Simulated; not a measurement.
# Ca2O3Cu, a composed functional: a self-consistent calculation at fixed positions

Program: an electronic-structure code (development build), plane waves with its own PAW datasets. The cell matches entry 1525978 of the Crystallography Open Database, at 1.010 times its volume per atom.

## Input

Lengths are in Å, energies in eV and positions fractional. Keys for the starting density, mixing and convergence are left out.

```yaml
crystal:
  lattice:
    - [-6.13541825, 1.88778241, 1.63142928]
    - [6.13541825, -1.88778241, 1.63142928]
    - [6.13541825, 1.88778241, -1.63142928]
  atoms:
    - { symbol: Ca, position: [0.5, 0.161, 0.661] }
    - { symbol: Ca, position: [0.5, 0.839, 0.339] }
    - { symbol: O, position: [0.0, 0.0, 0.0] }
    - { symbol: Cu, position: [0.5, 0.0, 0.5] }
    - { symbol: O, position: [0.5, 0.339, 0.839] }
    - { symbol: O, position: [0.5, 0.661, 0.161] }
kpoints:
  mp_grid: { grid: [7, 6, 5], shift: [0.0, 0.5, 0.0] }
magnetization:
  spin_polarized: false
scf:
  occupations: { method: fermi_dirac, width: 0.0274 }
  lower_state_search: "off"
hamiltonian:
  pseudopotentials: { kind: paw }
  xc: { exchange: rpw86, correlation: pbe }
basis:
  ecutwfc: 420
```

## Result

- Free energy: -12041.7552 eV per cell, -2006.9592 eV per atom (its zero depends on the PAW datasets)
- Energy extrapolated to zero smearing: -12041.7460 eV per cell
- Valence electrons: 57
- k-points at the start of the run: 105
- Spin: not polarised

Electrons near each atom are the smooth valence density's integral over a sphere (radii in Å: Ca 1.40, O 0.95, Cu 1.40). The spheres may overlap, only waves up to 11 Å⁻¹ are summed, and the values aren't ionic charges.

| Atom | Electrons |
|---|---|
| Ca 1 | 9.18 |
| Ca 2 | 9.18 |
| O 3 | 5.56 |
| Cu 4 | 19.73 |
| O 5 | 5.59 |
| O 6 | 5.59 |

Long-wave Fourier components of the smooth valence density, as its integral over the cell times exp(-iG·r), in electrons:

| h k l | d, Å | Re | Im |
|---|---|---|---|
| 1 -1 -1 | 6.135 | 10.9 | 0.00 |
| 0 0 1 | 3.609 | -12.1 | 0.00 |
| 1 -1 0 | 3.609 | -12.1 | 0.00 |
| 0 1 0 | 3.153 | 20.7 | 0.00 |
| 1 0 -1 | 3.153 | 20.7 | 0.00 |
| 2 -2 -2 | 3.068 | 6.34 | 0.00 |
| 1 -1 -2 | 2.774 | -7.84 | 0.00 |
| 2 -2 -1 | 2.774 | -7.84 | 0.00 |
| 1 -2 -1 | 2.551 | 15.5 | 0.00 |
| 2 -1 -2 | 2.551 | 15.5 | 0.00 |
| 0 1 -1 | 2.469 | -26.7 | 0.00 |
| 1 0 0 | 2.469 | -26.7 | 0.00 |
| 0 1 1 | 2.290 | -2.17 | 0.00 |
| 1 0 -2 | 2.290 | -2.17 | 0.00 |

This state isn't known to be the ground state.
